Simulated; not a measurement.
# Ho2In2Ag4, PBE: a self-consistent calculation at fixed positions

Program: an electronic-structure code (development build), plane waves with its own PAW datasets. The cell matches entry 1509820 of the Crystallography Open Database, at 1.030 times its volume per atom.

## Input

Lengths are in Å, energies in eV and positions fractional. Keys for the starting density, mixing and convergence are left out.

```yaml
crystal:
  lattice:
    - [3.48046017, 6.96092034, 3.48046017]
    - [3.48046017, 0.0, 3.48046017]
    - [-3.48046017, 0.0, 3.48046017]
  atoms:
    - { symbol: Ho, position: [0.0, 0.0, 0.0], spin: 4.0 }
    - { symbol: Ho, position: [0.5, 0.0, 0.5], spin: 4.0 }
    - { symbol: In, position: [0.0, 0.5, 0.5], spin: 0.0 }
    - { symbol: In, position: [0.5, 0.5, 0.0], spin: 0.0 }
    - { symbol: Ag, position: [0.25, 0.25, 0.0], spin: 0.0 }
    - { symbol: Ag, position: [0.75, 0.25, 0.5], spin: 0.0 }
    - { symbol: Ag, position: [0.25, 0.75, 0.5], spin: 0.0 }
    - { symbol: Ag, position: [0.75, 0.75, 0.0], spin: 0.0 }
kpoints:
  mp_grid: { grid: [3, 5, 4], shift: [0.0, 0.0, 0.0] }
magnetization:
  spin_polarized: true
scf:
  occupations: { method: gaussian, width: 0.0161 }
hamiltonian:
  pseudopotentials: { kind: paw }
  xc: pbe
basis:
  ecutwfc: 420
```

## Result

- Free energy: -64199.1433 eV per cell, -8024.8929 eV per atom (its zero depends on the PAW datasets)
- Energy extrapolated to zero smearing: -64199.1416 eV per cell
- Valence electrons: 144
- k-points at the start of the run: 31 (the crystal's symmetry wasn't imposed)
- Spin: collinear
- Total spin moment of the cell: about 7.1 μB

Electrons near each atom are the smooth valence density's integral over a sphere (radii in Å: Ho 1.40, In 1.40, Ag 1.40). The spheres may overlap, only waves up to 11 Å⁻¹ are summed, and the values aren't ionic charges. The spin moments are the program's own, from other spheres that don't overlap.

| Atom | Electrons | Spin moment, μB |
|---|---|---|
| Ho 1 | 18.91 | 3.56 |
| Ho 2 | 18.91 | 3.56 |
| In 3 | 11.48 | -0.01 |
| In 4 | 11.48 | -0.01 |
| Ag 5 | 18.12 | 0.00 |
| Ag 6 | 18.12 | 0.00 |
| Ag 7 | 18.12 | 0.00 |
| Ag 8 | 18.12 | 0.00 |

Long-wave Fourier components of the smooth valence density, as its integral over the cell times exp(-iG·r), in electrons:

| h k l | d, Å | Re | Im |
|---|---|---|---|
| 0 1 0 | 4.019 | 13.2 | 0.00 |
| 1 0 1 | 4.019 | 13.1 | 0.00 |
| 1 0 -1 | 4.019 | 13.1 | 0.00 |
| 2 1 0 | 4.019 | 13.1 | 0.00 |
| 1 1 1 | 3.481 | -8.99 | 0.00 |
| 1 1 -1 | 3.481 | -8.99 | 0.00 |
| 2 0 0 | 3.481 | -8.99 | 0.00 |
| 2 2 0 | 2.461 | 78.0 | 0.00 |
| 0 0 2 | 2.461 | 77.9 | 0.00 |
| 1 -1 1 | 2.461 | 78.0 | 0.00 |
| 1 -1 -1 | 2.461 | 78.0 | 0.00 |
| 3 1 1 | 2.461 | 78.0 | 0.00 |
| 3 1 -1 | 2.461 | 78.0 | 0.00 |
| 0 1 2 | 2.099 | 9.75 | 0.00 |

This state isn't known to be the ground state. An open f shell has many self-consistent states, and a run often ends in a higher one.
